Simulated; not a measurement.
# Th, PBEsol +U with spin-orbit coupling: a self-consistent calculation at fixed positions

Program: an electronic-structure code (development build), plane waves with its own PAW datasets. The cell is a known structure type with other elements put in, at an estimated volume. It was generated, and needn't be a real material.

## Input

Lengths are in Å, energies in eV and positions fractional. Keys for the starting density, mixing and convergence are left out.

```yaml
crystal:
  lattice:
    - [-2.202164, 2.202164, 2.202164]
    - [2.202164, -2.202164, 2.202164]
    - [2.202164, 2.202164, -2.202164]
  atoms:
    - { symbol: Th, position: [0.0, 0.0, 0.0] }
kpoints:
  mp_grid: { grid: [6, 6, 6], shift: [0.0, 0.0, 0.0] }
magnetization:
  noncollinear: true
  spin_orbit: true
scf:
  occupations: { method: fermi_dirac }
hamiltonian:
  pseudopotentials: { kind: paw_fr }
  xc: pbesol
  hubbard:
    projectors: all-electron-ortho-atomic
    sites: [{ species: Th, l: f, u: 6.23, j: 0.78 }]
basis:
  ecutwfc: 420
```

## Result

- Free energy: -13126.6565 eV per cell, -13126.6565 eV per atom (its zero depends on the PAW datasets)
- Energy extrapolated to zero smearing: -13126.6226 eV per cell
- Valence electrons: 12
- k-points at the start of the run: 16
- Spin: spinor wavefunctions, with every site's spin moment under 0.01 μB

Electrons near each atom are the smooth valence density's integral over a sphere (radii in Å: Th 1.40). The spheres may overlap, only waves up to 11 Å⁻¹ are summed, and the values aren't ionic charges.

| Atom | Electrons |
|---|---|
| Th 1 | 8.37 |

Eigenvalues of the Hubbard occupation matrices (spin and orbital together):

- Th 1 5f: 0.00 0.00 0.00 0.00 0.00 0.00 0.01 0.01 0.01 0.01 0.01 0.01 0.01 0.01

Long-wave Fourier components of the smooth valence density, as its integral over the cell times exp(-iG·r), in electrons:

| h k l | d, Å | Re | Im |
|---|---|---|---|
| 0 0 1 | 3.114 | 3.95 | 0.00 |
| 0 1 0 | 3.114 | 3.95 | 0.00 |
| 0 1 -1 | 3.114 | 3.95 | 0.00 |
| 1 0 0 | 3.114 | 3.95 | 0.00 |
| 1 0 -1 | 3.114 | 3.95 | 0.00 |
| 1 -1 0 | 3.114 | 3.95 | 0.00 |
| 1 1 -1 | 2.202 | 1.59 | 0.00 |
| 1 -1 1 | 2.202 | 1.59 | 0.00 |
| 1 -1 -1 | 2.202 | 1.59 | 0.00 |
| 0 1 1 | 1.798 | 0.51 | 0.00 |
| 0 1 -2 | 1.798 | 0.51 | 0.00 |
| 0 2 -1 | 1.798 | 0.51 | 0.00 |
| 1 0 1 | 1.798 | 0.51 | 0.00 |
| 1 0 -2 | 1.798 | 0.51 | 0.00 |

This state isn't known to be the ground state.
